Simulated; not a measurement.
# Cs4Pd4Br8Cl, PBE: a self-consistent calculation at fixed positions

Program: an electronic-structure code (development build), plane waves with its own PAW datasets. The cell is a crystal's, with a point defect. It was generated, and needn't be a real material.

## Input

Lengths are in Å, energies in eV and positions fractional. Keys for the starting density, mixing and convergence are left out.

```yaml
crystal:
  lattice:
    - [-0.087012, 4.550875, 5.952558]
    - [10.121171, -2.173589, -0.223898]
    - [0.197032, 4.62186, -6.007171]
  atoms:
    - { symbol: Cs, position: [0.424965, 0.171524, 0.171302] }
    - { symbol: Cs, position: [0.913067, 0.160773, 0.659623] }
    - { symbol: Cs, position: [0.082404, 0.839663, 0.334194] }
    - { symbol: Cs, position: [0.585627, 0.839842, 0.821192] }
    - { symbol: Pd, position: [0.470487, 0.397085, 0.725519], spin: 1.0 }
    - { symbol: Pd, position: [0.974481, 0.407047, 0.234893], spin: 1.0 }
    - { symbol: Pd, position: [0.027581, 0.604348, 0.777853], spin: 1.0 }
    - { symbol: Pd, position: [0.518281, 0.599647, 0.269893], spin: 1.0 }
    - { symbol: Br, position: [0.081788, 0.858271, 0.842415] }
    - { symbol: Br, position: [0.597147, 0.859488, 0.339141] }
    - { symbol: Br, position: [0.406773, 0.133289, 0.659385] }
    - { symbol: Br, position: [0.905299, 0.143392, 0.155751] }
    - { symbol: Br, position: [0.238298, 0.442504, 0.978739] }
    - { symbol: Br, position: [0.737849, 0.4426, 0.490243] }
    - { symbol: Br, position: [0.263424, 0.560724, 0.518993] }
    - { symbol: Br, position: [0.774581, 0.572142, 0.023702] }
    - { symbol: Cl, position: [0.049821, 0.466204, 0.550806] }
kpoints:
  mp_grid: { grid: [3, 2, 3], shift: [0.5, 0.5, 0.5] }
magnetization:
  spin_polarized: true
scf:
  occupations: { method: cold, width: 0.0215 }
hamiltonian:
  pseudopotentials: { kind: paw }
  xc: pbe
total_charge: -1
basis:
  ecutwfc: 420
```

## Result

- Free energy: -73919.3107 eV per cell, -4348.1947 eV per atom (its zero depends on the PAW datasets)
- Energy extrapolated to zero smearing: -73919.3107 eV per cell
- Valence electrons: 172
- k-points at the start of the run: 9
- Spin: collinear
- Total spin moment of the cell: about 2.0 μB

Electrons near each atom are the smooth valence density's integral over a sphere (radii in Å: Cs 1.40, Pd 1.40, Br 1.40, Cl 1.28). The spheres may overlap, only waves up to 11 Å⁻¹ are summed, and the values aren't ionic charges. The spin moments are the program's own, from other spheres that don't overlap.

| Atom | Electrons | Spin moment, μB |
|---|---|---|
| Cs 1 | 6.69 | 0.00 |
| Cs 2 | 6.70 | 0.00 |
| Cs 3 | 6.70 | 0.00 |
| Cs 4 | 6.70 | 0.00 |
| Pd 5 | 17.03 | 0.40 |
| Pd 6 | 17.22 | 0.32 |
| Pd 7 | 17.34 | 0.31 |
| Pd 8 | 17.07 | 0.23 |
| Br 9 | 6.12 | 0.01 |
| Br 10 | 6.10 | 0.01 |
| Br 11 | 6.09 | 0.02 |
| Br 12 | 6.10 | 0.01 |
| Br 13 | 6.06 | 0.07 |
| Br 14 | 6.24 | 0.10 |
| Br 15 | 6.81 | 0.04 |
| Br 16 | 6.06 | 0.04 |
| Cl 17 | 7.16 | 0.10 |

Long-wave Fourier components of the smooth valence density, as its integral over the cell times exp(-iG·r), in electrons:

| h k l | d, Å | Re | Im |
|---|---|---|---|
| 0 1 0 | 10.138 | -53.2 | -0.15 |
| 0 0 1 | 7.258 | -6.58 | 1.89 |
| 1 0 0 | 7.112 | 6.16 | -2.04 |
| 1 -1 0 | 6.406 | -5.25 | 2.83 |
| 0 1 -1 | 6.309 | 4.48 | 2.91 |
| 1 0 -1 | 5.975 | -7.31 | -0.18 |
| 0 1 1 | 5.564 | 5.05 | 2.08 |
| 1 1 0 | 5.373 | -6.06 | 3.88 |
| 1 -1 -1 | 5.256 | -17.7 | -2.44 |
| 0 2 0 | 5.069 | 23.8 | 1.30 |
| 1 1 -1 | 5.045 | 31.2 | 3.30 |
| 1 -2 0 | 4.545 | 4.57 | -3.33 |
| 1 0 1 | 4.495 | 16.8 | 2.83 |
| 1 -1 1 | 4.450 | 24.5 | -3.75 |

This state isn't known to be the ground state.
